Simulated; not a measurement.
# IrO3Hf, r2SCAN: a self-consistent calculation at fixed positions

Program: an electronic-structure code (development build), plane waves with its own PAW datasets. The cell is a known structure type with other elements put in, at an estimated volume. It was generated, and needn't be a real material.

## Input

Lengths are in Å, energies in eV and positions fractional. Keys for the starting density, mixing and convergence are left out.

```yaml
crystal:
  lattice:
    - [3.782417, 0.0, 0.0]
    - [0.0, 3.782417, 0.0]
    - [0.0, 0.0, 3.782417]
  atoms:
    - { symbol: Ir, position: [0.0, 0.0, 0.0] }
    - { symbol: O, position: [0.0, 0.5, 0.5] }
    - { symbol: O, position: [0.5, 0.0, 0.5] }
    - { symbol: O, position: [0.5, 0.5, 0.0] }
    - { symbol: Hf, position: [0.5, 0.5, 0.5] }
kpoints:
  mp_grid: { grid: [5, 5, 5], shift: [0.5, 0.5, 0.5] }
magnetization:
  spin_polarized: false
scf:
  occupations: { method: fermi_dirac }
  lower_state_search: "off"
hamiltonian:
  pseudopotentials: { kind: paw }
  xc: r2scan
basis:
  ecutwfc: 500
```

## Result

- Free energy: -29383.4065 eV per cell, -5876.6813 eV per atom (its zero depends on the PAW datasets)
- Energy extrapolated to zero smearing: -29383.3221 eV per cell
- Valence electrons: 61
- k-points at the start of the run: 10
- Spin: not polarised

Electrons near each atom are the smooth valence density's integral over a sphere (radii in Å: Ir 1.40, O 0.95, Hf 1.40). The spheres may overlap, only waves up to 11 Å⁻¹ are summed, and the values aren't ionic charges.

| Atom | Electrons |
|---|---|
| Ir 1 | 15.35 |
| O 2 | 5.90 |
| O 3 | 5.90 |
| O 4 | 5.90 |
| Hf 5 | 26.03 |

Long-wave Fourier components of the smooth valence density, as its integral over the cell times exp(-iG·r), in electrons:

| h k l | d, Å | Re | Im |
|---|---|---|---|
| 0 0 1 | 3.782 | -13.0 | 0.00 |
| 0 1 0 | 3.782 | -13.0 | 0.00 |
| 1 0 0 | 3.782 | -13.0 | 0.00 |
| 0 1 1 | 2.675 | 20.8 | 0.00 |
| 0 1 -1 | 2.675 | 20.8 | 0.00 |
| 1 0 1 | 2.675 | 20.8 | 0.00 |
| 1 0 -1 | 2.675 | 20.8 | 0.00 |
| 1 1 0 | 2.675 | 20.8 | 0.00 |
| 1 -1 0 | 2.675 | 20.8 | 0.00 |
| 1 1 1 | 2.184 | 3.52 | 0.00 |
| 1 1 -1 | 2.184 | 3.52 | 0.00 |
| 1 -1 1 | 2.184 | 3.52 | 0.00 |
| 1 -1 -1 | 2.184 | 3.52 | 0.00 |
| 0 0 2 | 1.891 | 25.3 | 0.00 |

This state isn't known to be the ground state.
